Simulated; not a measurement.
# Cu2Al2S4, PBE0: a self-consistent calculation at fixed positions

Program: an electronic-structure code (development build), plane waves with its own PAW datasets. The cell is strained, with displaced atoms. It was generated, and needn't be a real material.

## Input

Lengths are in Å, energies in eV and positions fractional. Keys for the starting density, mixing and convergence are left out.

```yaml
crystal:
  lattice:
    - [-0.079239, 5.31207, 0.048652]
    - [5.370371, -0.079239, -0.036489]
    - [2.681291, 2.568782, -5.219092]
  atoms:
    - { symbol: Cu, position: [0.970245, 0.021365, 0.027112] }
    - { symbol: Cu, position: [0.759246, 0.217261, 0.533245] }
    - { symbol: Al, position: [0.526171, 0.477503, 0.034642] }
    - { symbol: Al, position: [0.230249, 0.744671, 0.539331] }
    - { symbol: S, position: [0.356763, 0.408977, 0.757531] }
    - { symbol: S, position: [0.641651, 0.167191, 0.238116] }
    - { symbol: S, position: [0.863054, 0.850346, 0.745326] }
    - { symbol: S, position: [0.183769, 0.607785, 0.257829] }
kpoints:
  mp_grid: { grid: [2, 2, 2], shift: [0, 0, 0] }
magnetization:
  spin_polarized: false
scf:
  occupations: { method: fermi_dirac }
hamiltonian:
  pseudopotentials: { kind: paw }
  xc: pbe0
basis:
  ecutwfc: 420
```

## Result

The hybrid ran on the mesh above. Its free energy and density were then corrected to a 4×4×4 mesh, by adding the change that a PBE run showed between the two meshes.

- Free energy: -17941.3018 eV per cell, -2242.6627 eV per atom (its zero depends on the PAW datasets)
- Valence electrons: 68
- k-points at the start of the run: 8
- Spin: not polarised

Electrons near each atom are the smooth valence density's integral over a sphere (radii in Å: Cu 1.40, Al 1.40, S 1.32). The spheres may overlap, only waves up to 11 Å⁻¹ are summed, and the values aren't ionic charges.

| Atom | Electrons |
|---|---|
| Cu 1 | 18.59 |
| Cu 2 | 18.72 |
| Al 3 | 3.05 |
| Al 4 | 2.63 |
| S 5 | 5.56 |
| S 6 | 5.77 |
| S 7 | 5.75 |
| S 8 | 5.53 |

Long-wave Fourier components of the smooth valence density, as the integral over the cell of the density times exp(-iG·r), in electrons:

| h k l | d, Å | Re | Im |
|---|---|---|---|
| 0 0 1 | 5.224 | 0.37 | 0.69 |
| 0 1 1 | 4.801 | 12.3 | 10.1 |
| 1 0 0 | 4.768 | 15.5 | 18.1 |
| 0 1 0 | 4.749 | 16.3 | -17.5 |
| 1 0 1 | 4.699 | 10.3 | -12.7 |
| 1 -1 0 | 3.832 | -0.02 | 10.9 |
| 1 1 1 | 3.721 | -0.23 | -3.62 |
| 1 -1 -1 | 3.123 | 28.7 | -4.67 |
| 1 -1 1 | 3.057 | 28.6 | 5.62 |
| 1 1 0 | 3.035 | 31.5 | 13.6 |
| 1 1 2 | 3.026 | 27.8 | -18.9 |
| 0 1 2 | 2.940 | 10.8 | -21.2 |
| 1 0 -1 | 2.937 | 15.2 | -9.54 |
| 0 1 -1 | 2.904 | 9.83 | 12.8 |

This state isn't known to be the ground state.
